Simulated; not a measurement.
# Co2MoB4, r2SCAN: a self-consistent calculation at fixed positions

Program: an electronic-structure code (development build), plane waves with its own PAW datasets. The cell is a slab in vacuum. It was generated, and needn't be a real material.

## Input

Lengths are in Å, energies in eV and positions fractional. Keys for the starting density, mixing and convergence are left out.

```yaml
crystal:
  lattice:
    - [6.69652, 0.0, 0.0]
    - [-0.737875, 2.990206, 0.0]
    - [0.0, 0.0, 10.733004]
  atoms:
    - { symbol: Co, position: [0.393999, 0.205935, 0.085896], spin: 3.0 }
    - { symbol: Co, position: [0.71587, 0.840528, 0.193339], spin: -3.0 }
    - { symbol: Mo, position: [0.053082, 0.532728, 0.141053], spin: 2.0 }
    - { symbol: B, position: [0.766694, 0.382822, 0.03953] }
    - { symbol: B, position: [0.349421, 0.686754, 0.240895] }
    - { symbol: B, position: [0.898962, 0.938984, 0.014611] }
    - { symbol: B, position: [0.220362, 0.104133, 0.261753] }
kpoints:
  mp_grid: { grid: [3, 6, 1], shift: [0.0, 0.0, 0.0] }
magnetization:
  spin_polarized: true
scf:
  occupations: { method: cold, width: 0.2459 }
hamiltonian:
  pseudopotentials: { kind: paw }
  xc: r2scan
basis:
  ecutwfc: 500
```

## Result

- Free energy: -15850.1528 eV per cell, -2264.3075 eV per atom (its zero depends on the PAW datasets)
- Energy extrapolated to zero smearing: -15850.1446 eV per cell
- Valence electrons: 60
- k-points at the start of the run: 10
- Spin: collinear
- Total spin moment of the cell: about 0.0 μB

Electrons near each atom are the smooth valence density's integral over a sphere (radii in Å: Co 1.39, Mo 1.40, B 1.15). The spheres may overlap, only waves up to 11 Å⁻¹ are summed, and the values aren't ionic charges. The spin moments are the program's own, from other spheres that don't overlap.

| Atom | Electrons | Spin moment, μB |
|---|---|---|
| Co 1 | 16.32 | 1.97 |
| Co 2 | 16.33 | -1.97 |
| Mo 3 | 12.91 | 0.01 |
| B 4 | 2.99 | -0.01 |
| B 5 | 2.99 | 0.02 |
| B 6 | 2.91 | -0.04 |
| B 7 | 2.96 | 0.03 |

Long-wave Fourier components of the smooth valence density, as its integral over the cell times exp(-iG·r), in electrons:

| h k l | d, Å | Re | Im |
|---|---|---|---|
| 0 0 1 | 10.733 | 33.8 | -40.8 |
| 1 0 0 | 6.502 | -2.95 | 1.16 |
| 1 0 1 | 5.561 | 0.14 | 0.02 |
| 1 0 -1 | 5.561 | -5.15 | -2.99 |
| 0 0 2 | 5.367 | -6.92 | -36.1 |
| 1 0 2 | 4.139 | -2.94 | -5.21 |
| 1 0 -2 | 4.139 | -1.70 | -9.90 |
| 0 0 3 | 3.578 | -17.8 | -9.63 |
| 2 0 0 | 3.251 | -5.18 | 4.75 |
| 1 0 3 | 3.134 | -13.6 | -2.24 |
| 1 0 -3 | 3.134 | 8.88 | -10.6 |
| 2 0 1 | 3.111 | 0.26 | 13.8 |
| 2 0 -1 | 3.111 | 2.68 | 0.81 |
| 1 -1 0 | 3.003 | 6.50 | -2.10 |

This state isn't known to be the ground state.
